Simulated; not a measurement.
# C2Rb2O4Sr2, a composed functional: a self-consistent calculation at fixed positions

Program: an electronic-structure code (development build), plane waves with its own PAW datasets. The cell is a known structure type with other elements put in, at an estimated volume. It was generated, and needn't be a real material.

## Input

Lengths are in Å, energies in eV and positions fractional. Keys for the starting density, mixing and convergence are left out.

```yaml
crystal:
  lattice:
    - [3.160285, 3.123209, 0.0]
    - [3.160285, -3.123209, 0.0]
    - [0.913983, 0.0, -9.981193]
  atoms:
    - { symbol: C, position: [0.633, 0.367, 0.5] }
    - { symbol: C, position: [0.367, 0.633, 0.5] }
    - { symbol: Rb, position: [0.273, 0.273, 0.8811] }
    - { symbol: Rb, position: [0.727, 0.727, 0.1189] }
    - { symbol: O, position: [0.788, 0.328, 0.6109] }
    - { symbol: O, position: [0.672, 0.212, 0.3891] }
    - { symbol: O, position: [0.212, 0.672, 0.3891] }
    - { symbol: O, position: [0.328, 0.788, 0.6109] }
    - { symbol: Sr, position: [0.7732, 0.7732, 0.777] }
    - { symbol: Sr, position: [0.2268, 0.2268, 0.223] }
kpoints:
  mp_grid: { grid: [4, 4, 2], shift: [0.5, 0.5, 0.5] }
magnetization:
  spin_polarized: false
scf:
  occupations: { method: fermi_dirac }
  lower_state_search: "off"
hamiltonian:
  pseudopotentials: { kind: paw }
  xc: { exchange: { rpw86: 0.84, b88: 0.16 }, correlation: pbesol }
basis:
  ecutwfc: 420
```

## Result

- Free energy: -16586.3380 eV per cell, -1658.6338 eV per atom (its zero depends on the PAW datasets)
- Energy extrapolated to zero smearing: -16586.2591 eV per cell
- Valence electrons: 70
- k-points at the start of the run: 10
- Spin: not polarised

Electrons near each atom are the smooth valence density's integral over a sphere (radii in Å: C 1.06, Rb 1.40, O 0.95, Sr 1.40). The spheres may overlap, only waves up to 11 Å⁻¹ are summed, and the values aren't ionic charges.

| Atom | Electrons |
|---|---|
| C 1 | 4.79 |
| C 2 | 4.79 |
| Rb 3 | 7.56 |
| Rb 4 | 7.56 |
| O 5 | 5.81 |
| O 6 | 5.81 |
| O 7 | 5.81 |
| O 8 | 5.81 |
| Sr 9 | 8.05 |
| Sr 10 | 8.05 |

Long-wave Fourier components of the smooth valence density, as its integral over the cell times exp(-iG·r), in electrons:

| h k l | d, Å | Re | Im |
|---|---|---|---|
| 0 0 1 | 9.981 | -10.4 | 0.00 |
| 0 0 2 | 4.991 | -2.02 | 0.00 |
| 0 1 0 | 4.434 | -6.19 | 0.00 |
| 1 0 0 | 4.434 | -6.19 | 0.00 |
| 0 1 1 | 4.152 | -0.48 | 0.00 |
| 1 0 1 | 4.152 | -0.48 | 0.00 |
| 0 1 -1 | 3.959 | 9.55 | 0.00 |
| 1 0 -1 | 3.959 | 9.55 | 0.00 |
| 0 1 2 | 3.426 | 1.71 | 0.00 |
| 1 0 2 | 3.426 | 1.71 | 0.00 |
| 0 0 3 | 3.327 | -5.80 | 0.00 |
| 0 1 -2 | 3.214 | -11.2 | 0.00 |
| 1 0 -2 | 3.214 | -11.2 | 0.00 |
| 1 1 0 | 3.147 | 0.80 | 0.00 |

This state isn't known to be the ground state.
